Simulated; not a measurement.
# CsNbO3, PBE +U with spin-orbit coupling: a self-consistent calculation at fixed positions

Program: an electronic-structure code (development build), plane waves with its own PAW datasets. The cell is a known structure type with other elements put in, at an estimated volume. It was generated, and needn't be a real material.

## Input

Lengths are in Å, energies in eV and positions fractional. Keys for the starting density, mixing and convergence are left out.

```yaml
crystal:
  lattice:
    - [-4.099534, 0.0, 0.0]
    - [0.0, -2.987958, 3.010028]
    - [0.0, 2.987958, 3.010028]
  atoms:
    - { symbol: Cs, position: [0.0, 0.02736, 0.02736] }
    - { symbol: Nb, position: [0.5, 0.5057, 0.5057] }
    - { symbol: O, position: [0.0, 0.5487, 0.5487] }
    - { symbol: O, position: [0.5, 0.0581, 0.5403] }
    - { symbol: O, position: [0.5, 0.5403, 0.0581] }
kpoints:
  mp_grid: { grid: [5, 4, 4], shift: [0.0, 0.5, 0.5] }
magnetization:
  noncollinear: true
  spin_orbit: true
scf:
  occupations: { method: cold, width: 0.2921 }
hamiltonian:
  pseudopotentials: { kind: paw_fr }
  xc: pbe
  hubbard:
    projectors: all-electron-ortho-atomic
    sites: [{ species: Nb, l: d, u_eff: 6.66 }]
basis:
  ecutwfc: 420
```

## Result

- Free energy: -11927.6139 eV per cell, -2385.5228 eV per atom (its zero depends on the PAW datasets)
- Energy extrapolated to zero smearing: -11927.6139 eV per cell
- Valence electrons: 40
- k-points at the start of the run: 18
- Spin: spinor wavefunctions, with every site's spin moment under 0.01 μB

Electrons near each atom are the smooth valence density's integral over a sphere (radii in Å: Cs 1.40, Nb 1.40, O 0.95). The spheres may overlap, only waves up to 11 Å⁻¹ are summed, and the values aren't ionic charges.

| Atom | Electrons |
|---|---|
| Cs 1 | 6.82 |
| Nb 2 | 11.54 |
| O 3 | 5.73 |
| O 4 | 5.73 |
| O 5 | 5.73 |

Eigenvalues of the Hubbard occupation matrices (spin and orbital together):

- Nb 2 4d: 0.25 0.25 0.27 0.27 0.27 0.27 0.34 0.34 0.34 0.34

Long-wave Fourier components of the smooth valence density, as the integral over the cell of the density times exp(-iG·r), in electrons:

| h k l | d, Å | Re | Im |
|---|---|---|---|
| 0 0 1 | 4.241 | -8.91 | 0.41 |
| 0 1 0 | 4.241 | -8.91 | 0.41 |
| 1 0 0 | 4.099 | -8.79 | 0.00 |
| 0 1 1 | 3.010 | 5.74 | 1.26 |
| 0 1 -1 | 2.988 | 5.00 | 0.00 |
| 1 0 1 | 2.948 | 5.12 | 1.16 |
| 1 0 -1 | 2.948 | 5.12 | -1.16 |
| 1 1 0 | 2.948 | 5.12 | 1.16 |
| 1 -1 0 | 2.948 | 5.12 | -1.16 |
| 1 1 1 | 2.426 | 5.84 | -6.92 |
| 1 -1 -1 | 2.426 | 5.84 | 6.92 |
| 1 1 -1 | 2.415 | 7.98 | 0.00 |
| 1 -1 1 | 2.415 | 7.98 | 0.00 |
| 0 0 2 | 2.121 | 13.0 | -6.33 |

This state isn't known to be the ground state.
